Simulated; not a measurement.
# Na4I2Cl2, a composed functional: a self-consistent calculation at fixed positions

Program: an electronic-structure code (development build), plane waves with its own PAW datasets. The cell is a known structure type with other elements put in, then strained and with its atoms displaced. It was generated, and needn't be a real material.

## Input

Lengths are in Å, energies in eV and positions fractional. Keys for the starting density, mixing and convergence are left out.

```yaml
crystal:
  lattice:
    - [7.072342, -0.021882, 0.015635]
    - [-0.013419, 4.416434, 0.102027]
    - [0.016206, 0.172019, 7.079046]
  atoms:
    - { symbol: Na, position: [0.496009, 0.012783, 0.766251] }
    - { symbol: Na, position: [0.975492, 0.435256, 0.744214] }
    - { symbol: Na, position: [0.545754, 0.057625, 0.253052] }
    - { symbol: Na, position: [0.990543, 0.56602, 0.209751] }
    - { symbol: I, position: [0.187442, 0.954574, 0.500083] }
    - { symbol: I, position: [0.418642, 0.470513, 0.018452] }
    - { symbol: Cl, position: [0.721047, 0.44847, 0.500551] }
    - { symbol: Cl, position: [0.80971, 0.041164, 0.009813] }
kpoints:
  mp_grid: { grid: [3, 4, 3], shift: [0.5, 0.0, 0.0] }
magnetization:
  spin_polarized: false
scf:
  occupations: { method: fermi_dirac }
  lower_state_search: "off"
hamiltonian:
  pseudopotentials: { kind: paw }
  xc: { exchange: pbe, correlation: pbe }
basis:
  ecutwfc: 420
```

## Result

- Free energy: -23141.3870 eV per cell, -2892.6734 eV per atom (its zero depends on the PAW datasets)
- Energy extrapolated to zero smearing: -23141.3870 eV per cell
- Valence electrons: 84
- k-points at the start of the run: 19
- Spin: not polarised

Electrons near each atom are the smooth valence density's integral over a sphere (radii in Å: Na 1.40, I 1.40, Cl 1.28). The spheres may overlap, only waves up to 11 Å⁻¹ are summed, and the values aren't ionic charges.

| Atom | Electrons |
|---|---|
| Na 1 | 8.32 |
| Na 2 | 8.27 |
| Na 3 | 8.42 |
| Na 4 | 8.20 |
| I 5 | 15.17 |
| I 6 | 15.23 |
| Cl 7 | 6.24 |
| Cl 8 | 6.25 |

Long-wave Fourier components of the smooth valence density, as its integral over the cell times exp(-iG·r), in electrons:

| h k l | d, Å | Re | Im |
|---|---|---|---|
| 0 0 1 | 7.073 | 2.26 | -1.93 |
| 1 0 0 | 7.072 | -6.17 | -5.77 |
| 1 0 1 | 5.013 | -12.2 | 6.94 |
| 1 0 -1 | 4.989 | -14.5 | 4.60 |
| 0 1 0 | 4.413 | 0.53 | -4.99 |
| 0 1 1 | 3.826 | -11.9 | -3.27 |
| 1 -1 0 | 3.754 | -15.1 | -10.9 |
| 1 1 0 | 3.733 | -3.93 | 1.47 |
| 0 1 -1 | 3.667 | -18.3 | -5.65 |
| 0 0 2 | 3.537 | 4.39 | -5.50 |
| 2 0 0 | 3.536 | 17.2 | 2.69 |
| 1 -1 -1 | 3.369 | 12.5 | 23.9 |
| 1 1 1 | 3.361 | 10.9 | 21.4 |
| 1 -1 1 | 3.265 | 4.41 | 19.4 |

This state isn't known to be the ground state.
